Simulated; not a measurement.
# COH4, BLYP: a self-consistent calculation at fixed positions

Program: an electronic-structure code (development build), plane waves with its own PAW datasets. The system is an isolated atom, molecule or cluster in a periodic box.

## Input

Lengths are in Å, energies in eV and positions fractional. Keys for the starting density, mixing and convergence are left out.

```yaml
crystal:
  lattice:
    - [11.705309, 0.0, 0.0]
    - [0.0, 10.894102, 0.0]
    - [0.0, 0.0, 11.295171]
  atoms:
    - { symbol: C, position: [0.535683268, 0.50697917, 0.507679626] }
    - { symbol: O, position: [0.445695225, 0.576774514, 0.440202756] }
    - { symbol: H, position: [0.497753262, 0.494355817, 0.591802424] }
    - { symbol: H, position: [0.550114954, 0.423225486, 0.463003102] }
    - { symbol: H, position: [0.606105091, 0.557300057, 0.520821352] }
    - { symbol: H, position: [0.393894909, 0.517096769, 0.408197576] }
kpoints:
  mp_grid: { grid: [1, 1, 1], shift: [0.0, 0.0, 0.0] }
magnetization:
  spin_polarized: false
scf:
  occupations: { method: methfessel_paxton, width: 0.1506 }
  lower_state_search: "off"
hamiltonian:
  pseudopotentials: { kind: paw }
  xc: blyp
basis:
  ecutwfc: 420
```

## Result

- Free energy: -884.3998 eV per cell, -147.4000 eV per atom (its zero depends on the PAW datasets)
- Energy extrapolated to zero smearing: -884.3998 eV per cell
- Valence electrons: 14
- k-points at the start of the run: 1
- Spin: not polarised

Electrons near each atom are the smooth valence density's integral over a sphere (radii in Å: C 1.06, O 0.95, H 0.66). The spheres may overlap, only waves up to 11 Å⁻¹ are summed, and the values aren't ionic charges.

| Atom | Electrons |
|---|---|
| C 1 | 4.73 |
| O 2 | 5.88 |
| H 3 | 0.93 |
| H 4 | 0.93 |
| H 5 | 1.00 |
| H 6 | 1.08 |

Long-wave Fourier components of the smooth valence density, as its integral over the cell times exp(-iG·r), in electrons:

| h k l | d, Å | Re | Im |
|---|---|---|---|
| 1 0 0 | 11.705 | -12.7 | -0.85 |
| 0 0 1 | 11.295 | -12.8 | -2.09 |
| 0 1 0 | 10.894 | -12.6 | 3.02 |
| 1 0 1 | 8.128 | 10.7 | 2.50 |
| 1 0 -1 | 8.128 | 12.7 | -1.21 |
| 1 1 0 | 7.975 | 12.4 | -2.06 |
| 1 -1 0 | 7.975 | 10.6 | 3.36 |
| 0 1 1 | 7.841 | 12.6 | -0.98 |
| 0 1 -1 | 7.841 | 10.6 | -4.48 |
| 1 1 1 | 6.515 | -11.4 | 0.01 |
| 1 1 -1 | 6.515 | -11.4 | 3.94 |
| 1 -1 1 | 6.515 | -7.91 | -4.04 |
| 1 -1 -1 | 6.515 | -11.5 | -1.79 |
| 2 0 0 | 5.853 | 9.52 | 1.52 |

This state isn't known to be the ground state.
